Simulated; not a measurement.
# NdCu, r2SCAN: a self-consistent calculation at fixed positions

Program: an electronic-structure code (development build), plane waves with its own PAW datasets. The cell is a known structure type with other elements put in, then strained and with its atoms displaced. It was generated, and needn't be a real material.

## Input

Lengths are in Å, energies in eV and positions fractional. Keys for the starting density, mixing and convergence are left out.

```yaml
crystal:
  lattice:
    - [3.468372, 0.006046, 0.027375]
    - [0.006046, 3.479291, 0.029412]
    - [0.027375, 0.029412, 3.407152]
  atoms:
    - { symbol: Nd, position: [0.948132, 0.945285, 0.024486] }
    - { symbol: Cu, position: [0.524203, 0.448204, 0.423019] }
kpoints:
  mp_grid: { grid: [5, 5, 5], shift: [0.0, 0.0, 0.0] }
magnetization:
  spin_polarized: false
scf:
  occupations: { method: fermi_dirac }
  lower_state_search: standard
hamiltonian:
  pseudopotentials: { kind: paw }
  xc: r2scan
basis:
  ecutwfc: 500
```

## Result

- Free energy: -13973.5757 eV per cell, -6986.7878 eV per atom (its zero depends on the PAW datasets)
- Energy extrapolated to zero smearing: -13973.4349 eV per cell
- Valence electrons: 33
- k-points at the start of the run: 63
- Spin: not polarised

Electrons near each atom are the smooth valence density's integral over a sphere (radii in Å: Nd 1.40, Cu 1.40). The spheres may overlap, only waves up to 11 Å⁻¹ are summed, and the values aren't ionic charges.

| Atom | Electrons |
|---|---|
| Nd 1 | 11.69 |
| Cu 2 | 18.66 |

Long-wave Fourier components of the smooth valence density, as its integral over the cell times exp(-iG·r), in electrons:

| h k l | d, Å | Re | Im |
|---|---|---|---|
| 0 1 0 | 3.479 | -7.46 | -2.37 |
| 1 0 0 | 3.468 | -8.05 | 4.84 |
| 0 0 1 | 3.406 | -6.18 | -8.36 |
| 1 1 0 | 2.460 | 16.7 | 5.26 |
| 0 1 1 | 2.455 | 13.8 | 10.4 |
| 1 -1 0 | 2.452 | 16.4 | -6.11 |
| 1 0 1 | 2.450 | 17.1 | 5.09 |
| 0 1 -1 | 2.413 | 16.9 | 0.19 |
| 1 0 -1 | 2.411 | 14.5 | -5.55 |
| 1 1 1 | 2.017 | -6.11 | -5.31 |
| 1 -1 -1 | 1.991 | -3.22 | 9.67 |
| 1 -1 1 | 1.989 | -8.08 | -0.62 |
| 1 1 -1 | 1.973 | -8.48 | 5.75 |
| 0 2 0 | 1.739 | 9.55 | 7.36 |

This state isn't known to be the ground state.
